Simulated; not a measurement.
# Pd2Te2Se, PBE: a self-consistent calculation at fixed positions

Program: an electronic-structure code (development build), plane waves with its own PAW datasets. The cell is a crystal's, with a point defect. It was generated, and needn't be a real material.

## Input

Lengths are in Å, energies in eV and positions fractional. Keys for the starting density, mixing and convergence are left out.

```yaml
crystal:
  lattice:
    - [2.24273, 3.85813, 0.027954]
    - [-2.229241, 3.850342, -0.000844]
    - [0.039339, 0.021381, 6.098758]
  atoms:
    - { symbol: Pd, position: [0.981852, 0.0562, 0.981867] }
    - { symbol: Pd, position: [0.982167, 0.042066, 0.492707] }
    - { symbol: Te, position: [0.300816, 0.365779, 0.244353] }
    - { symbol: Te, position: [0.63119, 0.674903, 0.717853] }
    - { symbol: Se, position: [0.614047, 0.684834, 0.132624] }
kpoints:
  mp_grid: { grid: [5, 5, 3], shift: [0.5, 0.0, 0.5] }
magnetization:
  spin_polarized: false
scf:
  occupations: { method: fermi_dirac }
  lower_state_search: "off"
hamiltonian:
  pseudopotentials: { kind: paw }
  xc: pbe
basis:
  ecutwfc: 420
```

## Result

- Free energy: -33373.2167 eV per cell, -6674.6433 eV per atom (its zero depends on the PAW datasets)
- Energy extrapolated to zero smearing: -33373.1712 eV per cell
- Valence electrons: 84
- k-points at the start of the run: 38
- Spin: not polarised

Electrons near each atom are the smooth valence density's integral over a sphere (radii in Å: Pd 1.40, Te 1.40, Se 1.40). The spheres may overlap, only waves up to 11 Å⁻¹ are summed, and the values aren't ionic charges.

| Atom | Electrons |
|---|---|
| Pd 1 | 17.29 |
| Pd 2 | 17.17 |
| Te 3 | 14.16 |
| Te 4 | 14.07 |
| Se 5 | 15.29 |

Long-wave Fourier components of the smooth valence density, as its integral over the cell times exp(-iG·r), in electrons:

| h k l | d, Å | Re | Im |
|---|---|---|---|
| 0 0 1 | 6.098 | 7.22 | -9.71 |
| 1 0 0 | 3.874 | 6.78 | 8.78 |
| 0 1 0 | 3.862 | 8.61 | 4.60 |
| 1 1 0 | 3.854 | 13.6 | -17.9 |
| 1 0 1 | 3.292 | -15.9 | 6.93 |
| 0 1 -1 | 3.274 | 5.38 | -2.37 |
| 1 1 1 | 3.268 | 7.98 | -1.20 |
| 0 1 1 | 3.252 | -10.8 | 10.2 |
| 1 0 -1 | 3.248 | 6.61 | -0.42 |
| 1 1 -1 | 3.248 | -12.1 | -11.1 |
| 0 0 2 | 3.049 | 4.07 | -11.6 |
| 1 0 2 | 2.413 | 33.7 | 15.6 |
| 0 1 -2 | 2.402 | 14.6 | -15.2 |
| 1 1 2 | 2.400 | 14.2 | 4.16 |

This state isn't known to be the ground state.
